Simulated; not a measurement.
# N2F6H6Ga2, PBEsol: a self-consistent calculation at fixed positions

Program: an electronic-structure code (development build), plane waves with its own PAW datasets. The cell is strained, with displaced atoms. It was generated, and needn't be a real material.

## Input

Lengths are in Å, energies in eV and positions fractional. Keys for the starting density, mixing and convergence are left out.

```yaml
crystal:
  lattice:
    - [-5.290991, 0.008081, -0.023018]
    - [0.008081, -5.434069, 0.020224]
    - [0.016809, 2.698715, 4.675915]
  atoms:
    - { symbol: "N", position: [0.774466, 0.340199, 0.182253] }
    - { symbol: "N", position: [0.229321, 0.836514, 0.175667] }
    - { symbol: F, position: [0.725902, 0.958843, 0.411964] }
    - { symbol: F, position: [0.263858, 0.436559, 0.407198] }
    - { symbol: F, position: [0.515529, 0.406557, 0.813374] }
    - { symbol: F, position: [0.497766, 0.923891, 0.823695] }
    - { symbol: H, position: [0.727154, 0.555462, 0.288083] }
    - { symbol: H, position: [0.288344, 0.728611, 0.260663] }
    - { symbol: H, position: [0.284995, 0.051508, 0.273452] }
    - { symbol: H, position: [0.721735, 0.214761, 0.266337] }
    - { symbol: Ga, position: [0.740283, 0.140785, 0.787796] }
    - { symbol: Ga, position: [0.244031, 0.653415, 0.813835] }
    - { symbol: H, position: [0.939821, 0.372447, 0.223859] }
    - { symbol: H, position: [0.074291, 0.86225, 0.233009] }
    - { symbol: F, position: [0.008544, 0.382489, 0.786384] }
    - { symbol: F, position: [0.005549, 0.890406, 0.781665] }
kpoints:
  mp_grid: { grid: [4, 4, 4], shift: [0.5, 0.5, 0.5] }
magnetization:
  spin_polarized: false
scf:
  occupations: { method: fermi_dirac, width: 0.0395 }
  lower_state_search: "off"
hamiltonian:
  pseudopotentials: { kind: paw }
  xc: pbesol
basis:
  ecutwfc: 420
```

## Result

- Free energy: -13145.6253 eV per cell, -821.6016 eV per atom (its zero depends on the PAW datasets)
- Energy extrapolated to zero smearing: -13145.6253 eV per cell
- Valence electrons: 84
- k-points at the start of the run: 32
- Spin: not polarised

Electrons near each atom are the smooth valence density's integral over a sphere (radii in Å: N 1.02, F 0.96, H 0.66, Ga 1.40). The spheres may overlap, only waves up to 11 Å⁻¹ are summed, and the values aren't ionic charges.

| Atom | Electrons |
|---|---|
| N 1 | 5.70 |
| N 2 | 5.91 |
| F 3 | 6.76 |
| F 4 | 6.70 |
| F 5 | 6.78 |
| F 6 | 6.79 |
| H 7 | 0.88 |
| H 8 | 1.06 |
| H 9 | 0.86 |
| H 10 | 0.92 |
| Ga 11 | 14.01 |
| Ga 12 | 13.72 |
| H 13 | 1.23 |
| H 14 | 1.31 |
| F 15 | 6.77 |
| F 16 | 6.77 |

Long-wave Fourier components of the smooth valence density, as its integral over the cell times exp(-iG·r), in electrons:

| h k l | d, Å | Re | Im |
|---|---|---|---|
| 1 0 0 | 5.291 | 0.27 | -0.14 |
| 0 1 0 | 4.716 | 1.42 | -1.13 |
| 0 0 1 | 4.686 | 7.56 | 25.3 |
| 0 1 -1 | 4.685 | -0.99 | 0.60 |
| 1 -1 0 | 3.533 | -20.9 | 15.9 |
| 1 0 -1 | 3.523 | 0.07 | -1.39 |
| 1 1 -1 | 3.511 | 21.3 | -16.9 |
| 1 1 0 | 3.509 | 18.3 | 17.7 |
| 1 -1 1 | 3.505 | -19.6 | -17.5 |
| 1 0 1 | 3.493 | -1.14 | -1.97 |
| 0 1 1 | 2.717 | -0.24 | 2.83 |
| 0 2 -1 | 2.717 | -13.5 | -1.76 |
| 0 1 -2 | 2.699 | -0.21 | 2.10 |
| 2 0 0 | 2.645 | -13.6 | -3.86 |

This state isn't known to be the ground state.
